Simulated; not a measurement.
# YB5, r2SCAN: a self-consistent calculation at fixed positions

Program: an electronic-structure code (development build), plane waves with its own PAW datasets. The cell is a crystal's, with a point defect. It was generated, and needn't be a real material.

## Input

Lengths are in Å, energies in eV and positions fractional. Keys for the starting density, mixing and convergence are left out.

```yaml
crystal:
  lattice:
    - [3.958213, 0.017578, -0.033195]
    - [0.017578, 3.953134, 0.018466]
    - [-0.033195, 0.018466, 4.016574]
  atoms:
    - { symbol: "Y", position: [0.948278, 0.010968, 0.980533] }
    - { symbol: B, position: [0.195307, 0.462322, 0.483263] }
    - { symbol: B, position: [0.547707, 0.278446, 0.507813] }
    - { symbol: B, position: [0.819051, 0.513867, 0.558] }
    - { symbol: B, position: [0.499814, 0.79676, 0.485] }
    - { symbol: B, position: [0.461315, 0.516789, 0.788204] }
kpoints:
  mp_grid: { grid: [5, 5, 5], shift: [0.0, 0.0, 0.0] }
magnetization:
  spin_polarized: false
scf:
  occupations: { method: methfessel_paxton, width: 0.0156 }
  lower_state_search: "off"
hamiltonian:
  pseudopotentials: { kind: paw }
  xc: r2scan
basis:
  ecutwfc: 500
```

## Result

- Free energy: -4640.5484 eV per cell, -773.4247 eV per atom (its zero depends on the PAW datasets)
- Energy extrapolated to zero smearing: -4640.5484 eV per cell
- Valence electrons: 26
- k-points at the start of the run: 63
- Spin: not polarised

Electrons near each atom are the smooth valence density's integral over a sphere (radii in Å: Y 1.40, B 1.15). The spheres may overlap, only waves up to 11 Å⁻¹ are summed, and the values aren't ionic charges.

| Atom | Electrons |
|---|---|
| Y 1 | 8.80 |
| B 2 | 3.78 |
| B 3 | 4.01 |
| B 4 | 4.05 |
| B 5 | 3.29 |
| B 6 | 3.71 |

Long-wave Fourier components of the smooth valence density, as its integral over the cell times exp(-iG·r), in electrons:

| h k l | d, Å | Re | Im |
|---|---|---|---|
| 0 0 1 | 4.016 | -0.54 | 3.18 |
| 1 0 0 | 3.958 | 2.21 | 2.27 |
| 0 1 0 | 3.953 | 1.07 | -0.63 |
| 1 0 -1 | 2.843 | 6.33 | 1.59 |
| 0 1 1 | 2.830 | 6.98 | -1.04 |
| 1 1 0 | 2.809 | 4.73 | 1.30 |
| 0 1 -1 | 2.804 | 6.85 | 1.10 |
| 1 0 1 | 2.796 | 5.19 | 0.67 |
| 1 -1 0 | 2.784 | 4.40 | 2.22 |
| 1 -1 -1 | 2.308 | 4.24 | 0.45 |
| 1 1 -1 | 2.308 | 4.41 | -0.25 |
| 1 1 1 | 2.296 | 4.37 | 2.08 |
| 1 -1 1 | 2.269 | 4.13 | 2.49 |
| 0 0 2 | 2.008 | 4.33 | 0.51 |

This state isn't known to be the ground state.
